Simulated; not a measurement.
# O2AgCu, a composed functional: a self-consistent calculation at fixed positions

Program: an electronic-structure code (development build), plane waves with its own PAW datasets. The cell matches entry 1509289 of the Crystallography Open Database, at 1.020 times its volume per atom.

## Input

Lengths are in Å, energies in eV and positions fractional. Keys for the starting density, mixing and convergence are left out.

```yaml
crystal:
  lattice:
    - [3.05827676, 1.41386657, 0.0]
    - [3.05827676, -1.41386657, 0.0]
    - [1.82575438, 0.0, -5.62343181]
  atoms:
    - { symbol: O, position: [0.1457, 0.1457, 0.301] }
    - { symbol: O, position: [0.8543, 0.8543, 0.699] }
    - { symbol: Ag, position: [0.0, 0.0, 0.0] }
    - { symbol: Cu, position: [0.5, 0.5, 0.5], spin: 1.0 }
kpoints:
  mp_grid: { grid: [4, 4, 2], shift: [0, 0, 0] }
magnetization:
  spin_polarized: true
scf:
  occupations: { method: fermi_dirac }
hamiltonian:
  pseudopotentials: { kind: paw }
  xc:
    exchange: pbe
    correlation: pbe
    exx: { coeff: 0.131, omega: 0.254 }
basis:
  ecutwfc: 420
```

## Result

The hybrid ran on the mesh above. Its free energy and density were then corrected to a 7×7×3 mesh, by adding the change that a PBE run showed between the two meshes.

- Free energy: -15347.5367 eV per cell, -3836.8842 eV per atom (its zero depends on the PAW datasets)
- Valence electrons: 50
- k-points at the start of the run: 14
- Spin: collinear, with every site's spin moment under 0.01 μB

Electrons near each atom are the smooth valence density's integral over a sphere (radii in Å: O 0.95, Ag 1.40, Cu 1.40). The spheres may overlap, only waves up to 11 Å⁻¹ are summed, and the values aren't ionic charges.

| Atom | Electrons |
|---|---|
| O 1 | 5.60 |
| O 2 | 5.60 |
| Ag 3 | 17.96 |
| Cu 4 | 19.44 |

Long-wave Fourier components of the smooth valence density, as its integral over the cell times exp(-iG·r), in electrons:

| h k l | d, Å | Re | Im |
|---|---|---|---|
| 0 0 1 | 5.623 | -4.11 | 0.00 |
| 1 1 1 | 2.987 | -9.07 | 0.00 |
| 1 1 0 | 2.909 | 24.3 | 0.00 |
| 0 0 2 | 2.812 | 19.2 | 0.00 |
| 0 1 0 | 2.543 | 2.50 | 0.00 |
| 1 0 0 | 2.543 | 2.50 | 0.00 |
| 0 1 1 | 2.445 | 16.5 | 0.00 |
| 1 0 1 | 2.445 | 16.5 | 0.00 |
| 1 1 2 | 2.431 | 29.4 | 0.00 |
| 1 1 -1 | 2.309 | 4.56 | 0.00 |
| 0 1 -1 | 2.208 | 25.6 | 0.00 |
| 1 0 -1 | 2.208 | 25.6 | 0.00 |
| 0 1 2 | 2.027 | -2.94 | 0.00 |
| 1 0 2 | 2.027 | -2.94 | 0.00 |

This state isn't known to be the ground state.
